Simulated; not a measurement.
# Lu8Si8Al4, PBE: a self-consistent calculation at fixed positions

Program: an electronic-structure code (development build), plane waves with its own PAW datasets. The cell is a slab in vacuum. It was generated, and needn't be a real material.

## Input

Lengths are in Å, energies in eV and positions fractional. Keys for the starting density, mixing and convergence are left out.

```yaml
crystal:
  lattice:
    - [5.477255, 0.0, 0.0]
    - [2.544227, 4.877279, 0.0]
    - [0.0, 0.0, 23.940817]
  atoms:
    - { symbol: Lu, position: [0.560696, 0.566617, 0.129259] }
    - { symbol: Lu, position: [0.356434, 0.390895, 0.282463] }
    - { symbol: Lu, position: [0.190233, 0.208255, 0.435446] }
    - { symbol: Lu, position: [0.993756, 0.038961, 0.587264] }
    - { symbol: Lu, position: [0.216688, 0.205499, 0.064344] }
    - { symbol: Lu, position: [0.019866, 0.043863, 0.218541] }
    - { symbol: Lu, position: [0.831344, 0.868511, 0.370562] }
    - { symbol: Lu, position: [0.64366, 0.69752, 0.523288] }
    - { symbol: Si, position: [0.265343, 0.690755, 0.022138] }
    - { symbol: Si, position: [0.074342, 0.518034, 0.176187] }
    - { symbol: Si, position: [0.891481, 0.344508, 0.325857] }
    - { symbol: Si, position: [0.698679, 0.170339, 0.478122] }
    - { symbol: Si, position: [0.675694, 0.259697, 0.021734] }
    - { symbol: Si, position: [0.503981, 0.083207, 0.1751] }
    - { symbol: Si, position: [0.315678, 0.926874, 0.327547] }
    - { symbol: Si, position: [0.12333, 0.747867, 0.480537] }
    - { symbol: Al, position: [0.862831, 0.906186, 0.097343] }
    - { symbol: Al, position: [0.697526, 0.713023, 0.252388] }
    - { symbol: Al, position: [0.505469, 0.552425, 0.402557] }
    - { symbol: Al, position: [0.327715, 0.366472, 0.553401] }
kpoints:
  mp_grid: { grid: [4, 4, 1], shift: [0.0, 0.0, 0.0] }
magnetization:
  spin_polarized: false
scf:
  occupations: { method: fermi_dirac }
  lower_state_search: "off"
hamiltonian:
  pseudopotentials: { kind: paw }
  xc: pbe
basis:
  ecutwfc: 420
```

## Result

- Free energy: -125103.2911 eV per cell, -6255.1646 eV per atom (its zero depends on the PAW datasets)
- Energy extrapolated to zero smearing: -125103.0831 eV per cell
- Valence electrons: 244
- k-points at the start of the run: 10
- Spin: not polarised

Electrons near each atom are the smooth valence density's integral over a sphere (radii in Å: Lu 1.40, Si 1.40, Al 1.40). The spheres may overlap, only waves up to 11 Å⁻¹ are summed, and the values aren't ionic charges.

| Atom | Electrons |
|---|---|
| Lu 1 | 22.90 |
| Lu 2 | 22.92 |
| Lu 3 | 22.92 |
| Lu 4 | 22.73 |
| Lu 5 | 22.85 |
| Lu 6 | 22.91 |
| Lu 7 | 22.92 |
| Lu 8 | 22.85 |
| Si 9 | 3.17 |
| Si 10 | 3.47 |
| Si 11 | 3.54 |
| Si 12 | 3.53 |
| Si 13 | 3.23 |
| Si 14 | 3.50 |
| Si 15 | 3.54 |
| Si 16 | 3.52 |
| Al 17 | 2.15 |
| Al 18 | 2.21 |
| Al 19 | 2.16 |
| Al 20 | 2.02 |

Long-wave Fourier components of the smooth valence density, as its integral over the cell times exp(-iG·r), in electrons:

| h k l | d, Å | Re | Im |
|---|---|---|---|
| 0 0 1 | 23.941 | -48.7 | -109 |
| 0 0 2 | 11.970 | 27.5 | -29.7 |
| 0 0 3 | 7.980 | -20.3 | -5.73 |
| 0 0 4 | 5.985 | -4.17 | -33.0 |
| 0 1 0 | 4.877 | 22.7 | -20.8 |
| 1 0 0 | 4.856 | 16.9 | -15.9 |
| 0 0 5 | 4.788 | 3.40 | -3.72 |
| 0 1 1 | 4.779 | -41.8 | -13.1 |
| 0 1 -1 | 4.779 | -8.91 | -21.8 |
| 1 0 1 | 4.759 | -38.8 | -17.8 |
| 1 0 -1 | 4.759 | -4.62 | -24.1 |
| 1 1 0 | 4.694 | 4.54 | -21.9 |
| 1 1 1 | 4.606 | 19.3 | -3.80 |
| 1 1 -1 | 4.606 | -0.55 | -5.37 |

This state isn't known to be the ground state.
